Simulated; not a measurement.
# Ti2Nb2O8, a composed functional: a self-consistent calculation at fixed positions

Program: an electronic-structure code (development build), plane waves with its own PAW datasets. The cell is a known structure type with other elements put in, at an estimated volume. It was generated, and needn't be a real material.

## Input

Lengths are in Å, energies in eV and positions fractional. Keys for the starting density, mixing and convergence are left out.

```yaml
crystal:
  lattice:
    - [5.05875235, 0.0, 0.0]
    - [0.0, 5.6819758, 0.0]
    - [-0.00492497, 0.0, 4.69900503]
  atoms:
    - { symbol: Ti, position: [0.25, 0.6687, 0.5] }
    - { symbol: Ti, position: [0.75, 0.3313, 0.5] }
    - { symbol: Nb, position: [0.25, 0.1824, 0.0] }
    - { symbol: Nb, position: [0.75, 0.8176, 0.0] }
    - { symbol: O, position: [0.919, 0.116, 0.767] }
    - { symbol: O, position: [0.581, 0.116, 0.233] }
    - { symbol: O, position: [0.081, 0.884, 0.233] }
    - { symbol: O, position: [0.419, 0.884, 0.767] }
    - { symbol: O, position: [0.418, 0.384, 0.738] }
    - { symbol: O, position: [0.082, 0.384, 0.262] }
    - { symbol: O, position: [0.582, 0.616, 0.262] }
    - { symbol: O, position: [0.918, 0.616, 0.738] }
kpoints:
  mp_grid: { grid: [4, 3, 4], shift: [0.5, 0.5, 0.5] }
magnetization:
  spin_polarized: false
scf:
  occupations: { method: fermi_dirac }
  lower_state_search: "off"
hamiltonian:
  pseudopotentials: { kind: paw }
  xc: { exchange: { b88: 0.33, slater: 0.67 }, correlation: lda }
basis:
  ecutwfc: 420
```

## Result

- Free energy: -18461.4800 eV per cell, -1538.4567 eV per atom (its zero depends on the PAW datasets)
- Energy extrapolated to zero smearing: -18461.3251 eV per cell
- Valence electrons: 98
- k-points at the start of the run: 16
- Spin: not polarised

Electrons near each atom are the smooth valence density's integral over a sphere (radii in Å: Ti 1.40, Nb 1.40, O 0.95). The spheres may overlap, only waves up to 11 Å⁻¹ are summed, and the values aren't ionic charges.

| Atom | Electrons |
|---|---|
| Ti 1 | 11.48 |
| Ti 2 | 11.48 |
| Nb 3 | 11.97 |
| Nb 4 | 11.97 |
| O 5 | 5.74 |
| O 6 | 5.74 |
| O 7 | 5.74 |
| O 8 | 5.74 |
| O 9 | 5.77 |
| O 10 | 5.77 |
| O 11 | 5.77 |
| O 12 | 5.77 |

Long-wave Fourier components of the smooth valence density, as the integral over the cell of the density times exp(-iG·r), in electrons:

| h k l | d, Å | Re | Im |
|---|---|---|---|
| 0 1 0 | 5.682 | -1.23 | 0.00 |
| 0 0 1 | 4.699 | 0.87 | 0.00 |
| 1 1 0 | 3.778 | -0.34 | 0.00 |
| 1 -1 0 | 3.778 | 0.34 | 0.00 |
| 0 1 1 | 3.621 | 17.1 | 0.00 |
| 0 1 -1 | 3.621 | 17.1 | 0.00 |
| 1 1 -1 | 2.946 | -23.1 | 0.00 |
| 1 -1 -1 | 2.946 | 23.1 | 0.00 |
| 1 1 1 | 2.943 | -23.1 | 0.00 |
| 1 -1 1 | 2.943 | 23.1 | 0.00 |
| 0 2 0 | 2.841 | -11.7 | 0.00 |
| 2 0 0 | 2.529 | -6.92 | 0.00 |
| 1 2 0 | 2.477 | -3.33 | 0.00 |
| 1 -2 0 | 2.477 | 3.33 | 0.00 |

This state isn't known to be the ground state.
